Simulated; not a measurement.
# B2Ru3Dy, PBE: a self-consistent calculation at fixed positions

Program: an electronic-structure code (development build), plane waves with its own PAW datasets. The cell is a known structure type with other elements put in, then strained and with its atoms displaced. It was generated, and needn't be a real material.

## Input

Lengths are in Å, energies in eV and positions fractional. Keys for the starting density, mixing and convergence are left out.

```yaml
crystal:
  lattice:
    - [2.692491, 4.722133, 0.034733]
    - [-2.722079, 4.739215, 0.076807]
    - [-0.023219, 0.035538, 2.991984]
  atoms:
    - { symbol: B, position: [0.337302, 0.344158, 0.997333] }
    - { symbol: B, position: [0.674187, 0.643518, 0.012791] }
    - { symbol: Ru, position: [0.45701, 0.521442, 0.458926] }
    - { symbol: Ru, position: [0.460101, 0.007361, 0.474815] }
    - { symbol: Ru, position: [0.983283, 0.478828, 0.514184] }
    - { symbol: Dy, position: [0.052909, 0.991529, 0.990476] }
kpoints:
  mp_grid: { grid: [4, 4, 6], shift: [0.5, 0.0, 0.0] }
magnetization:
  spin_polarized: false
scf:
  occupations: { method: fermi_dirac }
  lower_state_search: "off"
hamiltonian:
  pseudopotentials: { kind: paw }
  xc: pbe
basis:
  ecutwfc: 420
```

## Result

- Free energy: -28551.2015 eV per cell, -4758.5336 eV per atom (its zero depends on the PAW datasets)
- Energy extrapolated to zero smearing: -28550.8360 eV per cell
- Valence electrons: 74
- k-points at the start of the run: 48
- Spin: not polarised

Electrons near each atom are the smooth valence density's integral over a sphere (radii in Å: B 1.15, Ru 1.40, Dy 1.40). The spheres may overlap, only waves up to 11 Å⁻¹ are summed, and the values aren't ionic charges.

| Atom | Electrons |
|---|---|
| B 1 | 3.32 |
| B 2 | 3.25 |
| Ru 3 | 15.75 |
| Ru 4 | 15.59 |
| Ru 5 | 15.65 |
| Dy 6 | 18.22 |

Long-wave Fourier components of the smooth valence density, as its integral over the cell times exp(-iG·r), in electrons:

| h k l | d, Å | Re | Im |
|---|---|---|---|
| 1 1 0 | 4.730 | 1.36 | -8.43 |
| 0 1 0 | 4.711 | 0.91 | 0.18 |
| 1 0 0 | 4.687 | 1.06 | -10.5 |
| 0 0 1 | 2.991 | -13.0 | -2.50 |
| 1 2 0 | 2.732 | 4.33 | -0.80 |
| 2 1 0 | 2.718 | 3.36 | -9.49 |
| 1 -1 0 | 2.707 | 3.94 | -3.55 |
| 1 1 1 | 2.555 | 18.1 | -1.40 |
| 0 1 1 | 2.554 | 18.1 | 1.72 |
| 1 0 -1 | 2.523 | 17.3 | -4.93 |
| 1 0 1 | 2.519 | 15.9 | 4.30 |
| 1 1 -1 | 2.502 | 17.1 | 0.29 |
| 0 1 -1 | 2.497 | 16.9 | 0.14 |
| 2 2 0 | 2.365 | 28.1 | 2.84 |

This state isn't known to be the ground state.
